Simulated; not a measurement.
# NiTe, r2SCAN: a self-consistent calculation at fixed positions

Program: an electronic-structure code (development build), plane waves with its own PAW datasets. The cell is a known structure type with other elements put in, at an estimated volume. It was generated, and needn't be a real material.

## Input

Lengths are in Å, energies in eV and positions fractional. Keys for the starting density, mixing and convergence are left out.

```yaml
crystal:
  lattice:
    - [0.0, 2.763258, 2.763258]
    - [2.763258, 0.0, 2.763258]
    - [2.763258, 2.763258, 0.0]
  atoms:
    - { symbol: Ni, position: [0.0, 0.0, 0.0] }
    - { symbol: Te, position: [0.5, 0.5, 0.5] }
kpoints:
  mp_grid: { grid: [6, 6, 6], shift: [0.0, 0.0, 0.0] }
magnetization:
  spin_polarized: false
scf:
  occupations: { method: fermi_dirac }
  lower_state_search: "off"
hamiltonian:
  pseudopotentials: { kind: paw }
  xc: r2scan
basis:
  ecutwfc: 500
```

## Result

- Free energy: -12840.0502 eV per cell, -6420.0251 eV per atom (its zero depends on the PAW datasets)
- Energy extrapolated to zero smearing: -12840.0230 eV per cell
- Valence electrons: 34
- k-points at the start of the run: 16
- Spin: not polarised

Electrons near each atom are the smooth valence density's integral over a sphere (radii in Å: Ni 1.38, Te 1.40). The spheres may overlap, only waves up to 11 Å⁻¹ are summed, and the values aren't ionic charges.

| Atom | Electrons |
|---|---|
| Ni 1 | 17.36 |
| Te 2 | 14.06 |

Long-wave Fourier components of the smooth valence density, as the integral over the cell of the density times exp(-iG·r), in electrons:

| h k l | d, Å | Re | Im |
|---|---|---|---|
| 0 0 1 | 3.191 | 4.15 | 0.00 |
| 0 1 0 | 3.191 | 4.15 | 0.00 |
| 1 0 0 | 3.191 | 4.15 | 0.00 |
| 1 1 1 | 3.191 | 4.15 | 0.00 |
| 0 1 1 | 2.763 | 21.7 | 0.00 |
| 1 0 1 | 2.763 | 21.7 | 0.00 |
| 1 1 0 | 2.763 | 21.7 | 0.00 |
| 0 1 -1 | 1.954 | 16.1 | 0.00 |
| 1 0 -1 | 1.954 | 16.1 | 0.00 |
| 1 1 2 | 1.954 | 16.1 | 0.00 |
| 1 2 1 | 1.954 | 16.1 | 0.00 |
| 1 -1 0 | 1.954 | 16.1 | 0.00 |
| 2 1 1 | 1.954 | 16.1 | 0.00 |
| 0 1 2 | 1.666 | 4.32 | 0.00 |

This state isn't known to be the ground state. Spin polarisation was switched off, and a magnetic state may lie much lower.
